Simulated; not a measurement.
# SmBi2O4Br, a composed functional: a self-consistent calculation at fixed positions

Program: an electronic-structure code (development build), plane waves with its own PAW datasets. The cell is a known structure type with other elements put in, at an estimated volume. It was generated, and needn't be a real material.

## Input

Lengths are in Å, energies in eV and positions fractional. Keys for the starting density, mixing and convergence are left out.

```yaml
crystal:
  lattice:
    - [3.92352312, 0.0, 0.0]
    - [0.0, 3.92352312, 0.0]
    - [0.0, 0.0, 9.31642689]
  atoms:
    - { symbol: Sm, position: [0.0, 0.0, 0.0] }
    - { symbol: Bi, position: [0.5, 0.5, 0.7293] }
    - { symbol: Bi, position: [0.5, 0.5, 0.2707] }
    - { symbol: O, position: [0.5, 0.0, 0.854] }
    - { symbol: O, position: [0.0, 0.5, 0.854] }
    - { symbol: O, position: [0.5, 0.0, 0.146] }
    - { symbol: O, position: [0.0, 0.5, 0.146] }
    - { symbol: Br, position: [0.0, 0.0, 0.5] }
kpoints:
  mp_grid: { grid: [5, 5, 2], shift: [0.0, 0.0, 0.5] }
magnetization:
  spin_polarized: false
scf:
  occupations: { method: fermi_dirac, width: 0.049 }
  lower_state_search: "off"
hamiltonian:
  pseudopotentials: { kind: paw }
  xc: { exchange: { pbe: 0.55, rpbe: 0.45 }, correlation: vwn5 }
basis:
  ecutwfc: 420
```

## Result

- Free energy: -38458.0577 eV per cell, -4807.2572 eV per atom (its zero depends on the PAW datasets)
- Energy extrapolated to zero smearing: -38457.9875 eV per cell
- Valence electrons: 77
- k-points at the start of the run: 6
- Spin: not polarised

Electrons near each atom are the smooth valence density's integral over a sphere (radii in Å: Sm 1.40, Bi 1.40, O 0.95, Br 1.40). The spheres may overlap, only waves up to 11 Å⁻¹ are summed, and the values aren't ionic charges.

| Atom | Electrons |
|---|---|
| Sm 1 | 13.76 |
| Bi 2 | 12.67 |
| Bi 3 | 12.67 |
| O 4 | 5.72 |
| O 5 | 5.72 |
| O 6 | 5.72 |
| O 7 | 5.72 |
| Br 8 | 6.13 |

Long-wave Fourier components of the smooth valence density, as its integral over the cell times exp(-iG·r), in electrons:

| h k l | d, Å | Re | Im |
|---|---|---|---|
| 0 0 1 | 9.316 | 19.0 | 0.00 |
| 0 0 2 | 4.658 | -10.0 | 0.00 |
| 0 1 0 | 3.924 | -4.59 | 0.00 |
| 1 0 0 | 3.924 | -4.59 | 0.00 |
| 0 1 1 | 3.616 | 8.85 | 0.00 |
| 0 1 -1 | 3.616 | 8.85 | 0.00 |
| 1 0 1 | 3.616 | 8.85 | 0.00 |
| 1 0 -1 | 3.616 | 8.85 | 0.00 |
| 0 0 3 | 3.106 | -5.17 | 0.00 |
| 0 1 2 | 3.001 | 26.8 | 0.00 |
| 0 1 -2 | 3.001 | 26.8 | 0.00 |
| 1 0 2 | 3.001 | 26.8 | 0.00 |
| 1 0 -2 | 3.001 | 26.8 | 0.00 |
| 1 1 0 | 2.774 | 7.59 | 0.00 |

A later search on this cell and these settings reached a state 10 meV per atom lower, so the state above isn't the ground state.
